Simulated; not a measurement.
# Nb3Tl, PBE: a self-consistent calculation at fixed positions

Program: an electronic-structure code (development build), plane waves with its own PAW datasets. The cell is a known structure type with other elements put in, then strained and with its atoms displaced. It was generated, and needn't be a real material.

## Input

Lengths are in Å, energies in eV and positions fractional. Keys for the starting density, mixing and convergence are left out.

```yaml
crystal:
  lattice:
    - [4.113194, -0.076747, -0.061152]
    - [-0.076747, 4.284747, 0.01649]
    - [-0.061152, 0.01649, 4.293161]
  atoms:
    - { symbol: Nb, position: [0.934814, 0.483756, 0.535676] }
    - { symbol: Nb, position: [0.410267, 0.001445, 0.435235] }
    - { symbol: Nb, position: [0.501069, 0.475283, 0.045044] }
    - { symbol: Tl, position: [0.903004, 0.005847, 0.007517] }
kpoints:
  mp_grid: { grid: [5, 4, 4], shift: [0.0, 0.0, 0.0] }
magnetization:
  spin_polarized: false
scf:
  occupations: { method: fermi_dirac }
  lower_state_search: "off"
hamiltonian:
  pseudopotentials: { kind: paw }
  xc: pbe
basis:
  ecutwfc: 420
```

## Result

- Free energy: -25098.5201 eV per cell, -6274.6300 eV per atom (its zero depends on the PAW datasets)
- Energy extrapolated to zero smearing: -25098.4457 eV per cell
- Valence electrons: 52
- k-points at the start of the run: 42
- Spin: not polarised

Electrons near each atom are the smooth valence density's integral over a sphere (radii in Å: Nb 1.40, Tl 1.40). The spheres may overlap, only waves up to 11 Å⁻¹ are summed, and the values aren't ionic charges.

| Atom | Electrons |
|---|---|
| Nb 1 | 11.41 |
| Nb 2 | 11.48 |
| Nb 3 | 11.56 |
| Tl 4 | 11.76 |

Long-wave Fourier components of the smooth valence density, as its integral over the cell times exp(-iG·r), in electrons:

| h k l | d, Å | Re | Im |
|---|---|---|---|
| 0 0 1 | 4.292 | 0.65 | -4.71 |
| 0 1 0 | 4.282 | 0.15 | -2.85 |
| 1 0 0 | 4.110 | -1.01 | 4.07 |
| 0 1 1 | 3.042 | 0.68 | -3.20 |
| 0 1 -1 | 3.021 | 1.04 | 2.13 |
| 1 -1 0 | 3.021 | 0.09 | -2.78 |
| 1 0 -1 | 3.012 | 0.21 | -0.65 |
| 1 0 1 | 2.926 | -3.37 | 9.81 |
| 1 1 0 | 2.913 | 0.86 | -2.10 |
| 1 -1 -1 | 2.501 | 19.5 | 7.72 |
| 1 -1 1 | 2.440 | 17.0 | 5.46 |
| 1 1 -1 | 2.428 | 17.8 | 9.36 |
| 1 1 1 | 2.393 | 17.1 | 7.47 |
| 0 0 2 | 2.146 | 14.5 | -1.38 |

This state isn't known to be the ground state.
